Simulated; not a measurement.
# LaNi2Al5, r2SCAN: a self-consistent calculation at fixed positions

Program: an electronic-structure code (development build), plane waves with its own PAW datasets. The cell is a crystal's, with a point defect. It was generated, and needn't be a real material.

## Input

Lengths are in Å, energies in eV and positions fractional. Keys for the starting density, mixing and convergence are left out.

```yaml
crystal:
  lattice:
    - [0.029915, 0.080436, 4.023561]
    - [3.365282, -4.991917, 1.941586]
    - [3.503466, 5.11503, -1.889033]
  atoms:
    - { symbol: La, position: [0.010476, 0.003425, 0.013858] }
    - { symbol: Ni, position: [0.773296, 0.74569, 0.264938] }
    - { symbol: Ni, position: [0.203814, 0.255258, 0.718104] }
    - { symbol: Al, position: [0.35665, 0.842428, 0.53907] }
    - { symbol: Al, position: [0.671121, 0.145954, 0.474721] }
    - { symbol: Al, position: [0.668043, 0.531405, 0.847464] }
    - { symbol: Al, position: [0.353749, 0.462697, 0.147697] }
    - { symbol: Al, position: [0.995505, 0.498526, 0.495941] }
kpoints:
  mp_grid: { grid: [5, 3, 3], shift: [0.5, 0.5, 0.5] }
magnetization:
  spin_polarized: false
scf:
  occupations: { method: fermi_dirac }
  lower_state_search: "off"
hamiltonian:
  pseudopotentials: { kind: paw }
  xc: r2scan
basis:
  ecutwfc: 500
```

## Result

- Free energy: -20661.9079 eV per cell, -2582.7385 eV per atom (its zero depends on the PAW datasets)
- Energy extrapolated to zero smearing: -20661.8682 eV per cell
- Valence electrons: 62
- k-points at the start of the run: 23
- Spin: not polarised

Electrons near each atom are the smooth valence density's integral over a sphere (radii in Å: La 1.40, Ni 1.38, Al 1.40). The spheres may overlap, only waves up to 11 Å⁻¹ are summed, and the values aren't ionic charges.

| Atom | Electrons |
|---|---|
| La 1 | 8.17 |
| Ni 2 | 17.96 |
| Ni 3 | 18.00 |
| Al 4 | 2.25 |
| Al 5 | 2.35 |
| Al 6 | 2.21 |
| Al 7 | 2.17 |
| Al 8 | 2.21 |

Long-wave Fourier components of the smooth valence density, as its integral over the cell times exp(-iG·r), in electrons:

| h k l | d, Å | Re | Im |
|---|---|---|---|
| 0 0 1 | 5.783 | -0.34 | -0.82 |
| 0 1 0 | 5.604 | 3.52 | -0.18 |
| 0 1 -1 | 5.088 | -25.7 | 2.16 |
| 1 0 0 | 3.790 | 10.7 | 0.33 |
| 1 1 -1 | 3.691 | 2.87 | 0.08 |
| 1 1 0 | 3.491 | -23.3 | -2.54 |
| 1 0 -1 | 3.449 | -23.8 | -0.54 |
| 0 1 1 | 3.433 | 32.1 | 0.91 |
| 0 1 -2 | 3.083 | 13.1 | -0.28 |
| 0 2 -1 | 3.001 | 9.72 | -0.09 |
| 1 0 1 | 2.949 | 28.2 | 2.55 |
| 0 0 2 | 2.892 | -21.0 | -3.44 |
| 1 -1 0 | 2.876 | 28.8 | 1.85 |
| 1 1 -2 | 2.834 | 29.3 | -0.59 |

This state isn't known to be the ground state.
